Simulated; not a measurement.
# ScSb, PBE: a self-consistent calculation at fixed positions

Program: an electronic-structure code (development build), plane waves with its own PAW datasets. The cell matches entry 1539490 of the Crystallography Open Database, at 0.978 times its volume per atom.

## Input

Lengths are in Å, energies in eV and positions fractional. Keys for the starting density, mixing and convergence are left out.

```yaml
crystal:
  lattice:
    - [0.0, 2.897348, 2.897348]
    - [2.897348, 0.0, 2.897348]
    - [2.897348, 2.897348, 0.0]
  atoms:
    - { symbol: Sc, position: [0.5, 0.5, 0.5] }
    - { symbol: Sb, position: [0.0, 0.0, 0.0] }
kpoints:
  mp_grid: { grid: [5, 5, 5], shift: [0.0, 0.0, 0.0] }
magnetization:
  spin_polarized: false
scf:
  occupations: { method: fermi_dirac }
  lower_state_search: "off"
hamiltonian:
  pseudopotentials: { kind: paw }
  xc: pbe
basis:
  ecutwfc: 420
```

## Result

- Free energy: -8622.1655 eV per cell, -4311.0828 eV per atom (its zero depends on the PAW datasets)
- Energy extrapolated to zero smearing: -8622.1579 eV per cell
- Valence electrons: 26
- k-points at the start of the run: 10
- Spin: not polarised

Electrons near each atom are the smooth valence density's integral over a sphere (radii in Å: Sc 1.40, Sb 1.40). The spheres may overlap, only waves up to 11 Å⁻¹ are summed, and the values aren't ionic charges.

| Atom | Electrons |
|---|---|
| Sc 1 | 9.53 |
| Sb 2 | 13.35 |

Long-wave Fourier components of the smooth valence density, as its integral over the cell times exp(-iG·r), in electrons:

| h k l | d, Å | Re | Im |
|---|---|---|---|
| 0 0 1 | 3.346 | 2.87 | 0.00 |
| 0 1 0 | 3.346 | 2.87 | 0.00 |
| 1 0 0 | 3.346 | 2.87 | 0.00 |
| 1 1 1 | 3.346 | 2.87 | 0.00 |
| 0 1 1 | 2.897 | 14.7 | 0.00 |
| 1 0 1 | 2.897 | 14.7 | 0.00 |
| 1 1 0 | 2.897 | 14.7 | 0.00 |
| 0 1 -1 | 2.049 | 10.2 | 0.00 |
| 1 0 -1 | 2.049 | 10.2 | 0.00 |
| 1 1 2 | 2.049 | 10.2 | 0.00 |
| 1 -1 0 | 2.049 | 10.2 | 0.00 |
| 1 2 1 | 2.049 | 10.2 | 0.00 |
| 2 1 1 | 2.049 | 10.2 | 0.00 |
| 0 1 2 | 1.747 | 1.52 | 0.00 |

This state isn't known to be the ground state.
